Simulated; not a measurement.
# In2Er2, r2SCAN: a self-consistent calculation at fixed positions

Program: an electronic-structure code (development build), plane waves with its own PAW datasets. The cell matches entry 2310306 of the Crystallography Open Database, at 0.984 times its volume per atom.

## Input

Lengths are in Å, energies in eV and positions fractional. Keys for the starting density, mixing and convergence are left out.

```yaml
crystal:
  lattice:
    - [3.72423902, 3.72423902, 0.0]
    - [0.0, 3.72423902, 3.72423902]
    - [3.72423902, 0.0, 3.72423902]
  atoms:
    - { symbol: In, position: [0.25, 0.25, 0.25], spin: 0.0 }
    - { symbol: In, position: [0.75, 0.75, 0.75], spin: 0.0 }
    - { symbol: Er, position: [0.0, 0.0, 0.0], spin: 3.0 }
    - { symbol: Er, position: [0.5, 0.5, 0.5], spin: 3.0 }
kpoints:
  mp_grid: { grid: [4, 4, 4], shift: [0.0, 0.0, 0.0] }
magnetization:
  spin_polarized: true
scf:
  occupations: { method: fermi_dirac, width: 0.0334 }
hamiltonian:
  pseudopotentials: { kind: paw }
  xc: r2scan
basis:
  ecutwfc: 500
```

## Result

- Free energy: -35425.1242 eV per cell, -8856.2810 eV per atom (its zero depends on the PAW datasets)
- Energy extrapolated to zero smearing: -35425.1139 eV per cell
- Valence electrons: 70
- k-points at the start of the run: 36 (the crystal's symmetry wasn't imposed)
- Spin: collinear
- Total spin moment of the cell: about 6.0 μB

Electrons near each atom are the smooth valence density's integral over a sphere (radii in Å: In 1.40, Er 1.40). The spheres may overlap, only waves up to 11 Å⁻¹ are summed, and the values aren't ionic charges. The spin moments are the program's own, from other spheres that don't overlap.

| Atom | Electrons | Spin moment, μB |
|---|---|---|
| In 1 | 11.56 | 0.00 |
| In 2 | 11.56 | 0.00 |
| Er 3 | 19.82 | 2.92 |
| Er 4 | 19.82 | 2.92 |

Long-wave Fourier components of the smooth valence density, as its integral over the cell times exp(-iG·r), in electrons:

| h k l | d, Å | Re | Im |
|---|---|---|---|
| 1 0 1 | 3.724 | 14.6 | 0.00 |
| 1 1 0 | 3.724 | 14.6 | 0.00 |
| 0 1 1 | 3.724 | 14.6 | 0.00 |
| 0 1 -1 | 2.633 | 39.5 | 0.00 |
| 1 0 -1 | 2.633 | 39.5 | 0.00 |
| 1 1 2 | 2.633 | 39.5 | 0.00 |
| 1 2 1 | 2.633 | 39.5 | 0.00 |
| 1 -1 0 | 2.633 | 39.5 | 0.00 |
| 2 1 1 | 2.633 | 39.5 | 0.00 |
| 0 2 0 | 2.150 | 11.7 | 0.00 |
| 2 0 0 | 2.150 | 11.7 | 0.00 |
| 2 2 2 | 2.150 | 11.7 | 0.00 |
| 0 0 2 | 2.150 | 11.7 | 0.00 |
| 2 0 2 | 1.862 | 27.2 | 0.00 |

This state isn't known to be the ground state. An open f shell has many self-consistent states, and a run often ends in a higher one.
